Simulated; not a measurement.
# H8Ru2Mg4, PBE: a self-consistent calculation at fixed positions

Program: an electronic-structure code (development build), plane waves with its own PAW datasets. The cell is a slab in vacuum. It was generated, and needn't be a real material.

## Input

Lengths are in Å, energies in eV and positions fractional. Keys for the starting density, mixing and convergence are left out.

```yaml
crystal:
  lattice:
    - [4.740531, 0.0, 0.0]
    - [0.102104, -5.374605, 0.0]
    - [0.0, 0.0, 15.779866]
  atoms:
    - { symbol: H, position: [0.52157, 0.705148, 0.027981] }
    - { symbol: H, position: [0.002672, 0.172735, 0.175106] }
    - { symbol: H, position: [0.4717, 0.190715, 0.173467] }
    - { symbol: H, position: [0.974252, 0.698152, 0.022291] }
    - { symbol: Ru, position: [0.756213, 0.684608, 0.307897] }
    - { symbol: Ru, position: [0.244864, 0.007219, 0.219818] }
    - { symbol: H, position: [0.730832, 0.534869, 0.226797] }
    - { symbol: H, position: [0.247322, 0.167489, 0.304476] }
    - { symbol: H, position: [0.25866, 0.797719, 0.154552] }
    - { symbol: H, position: [0.734636, 0.110738, 0.045725] }
    - { symbol: Mg, position: [0.762946, 0.841815, 0.152687] }
    - { symbol: Mg, position: [0.253274, 0.054277, 0.048215] }
    - { symbol: Mg, position: [0.251872, 0.500378, 0.242494] }
    - { symbol: Mg, position: [0.759012, 0.195194, 0.290299] }
kpoints:
  mp_grid: { grid: [4, 4, 1], shift: [0.0, 0.5, 0.0] }
magnetization:
  spin_polarized: false
scf:
  occupations: { method: fermi_dirac }
  lower_state_search: "off"
hamiltonian:
  pseudopotentials: { kind: paw }
  xc: pbe
basis:
  ecutwfc: 420
```

## Result

- Free energy: -19574.7384 eV per cell, -1398.1956 eV per atom (its zero depends on the PAW datasets)
- Energy extrapolated to zero smearing: -19574.6739 eV per cell
- Valence electrons: 80
- k-points at the start of the run: 8
- Spin: not polarised

Electrons near each atom are the smooth valence density's integral over a sphere (radii in Å: H 0.66, Ru 1.40, Mg 1.40). The spheres may overlap, only waves up to 11 Å⁻¹ are summed, and the values aren't ionic charges.

| Atom | Electrons |
|---|---|
| H 1 | 0.52 |
| H 2 | 0.73 |
| H 3 | 0.70 |
| H 4 | 0.52 |
| Ru 5 | 15.25 |
| Ru 6 | 15.87 |
| H 7 | 0.80 |
| H 8 | 0.73 |
| H 9 | 0.79 |
| H 10 | 0.59 |
| Mg 11 | 9.09 |
| Mg 12 | 8.71 |
| Mg 13 | 9.12 |
| Mg 14 | 9.10 |

Long-wave Fourier components of the smooth valence density, as the integral over the cell of the density times exp(-iG·r), in electrons:

| h k l | d, Å | Re | Im |
|---|---|---|---|
| 0 0 1 | 15.780 | 14.6 | -65.4 |
| 0 0 2 | 7.890 | -38.3 | -9.29 |
| 0 1 0 | 5.375 | 15.9 | 8.04 |
| 0 0 3 | 5.260 | 6.43 | 23.4 |
| 0 1 1 | 5.088 | 20.8 | -8.85 |
| 0 1 -1 | 5.088 | 7.00 | 9.54 |
| 1 0 0 | 4.740 | 1.58 | 0.21 |
| 1 0 1 | 4.539 | 2.65 | -12.7 |
| 1 0 -1 | 4.539 | -2.92 | -9.58 |
| 0 1 2 | 4.442 | 3.58 | -19.0 |
| 0 1 -2 | 4.442 | 1.51 | 11.4 |
| 1 0 2 | 4.063 | -15.0 | -4.70 |
| 1 0 -2 | 4.063 | 12.2 | -4.80 |
| 0 0 4 | 3.945 | 20.4 | -11.5 |

This state isn't known to be the ground state.
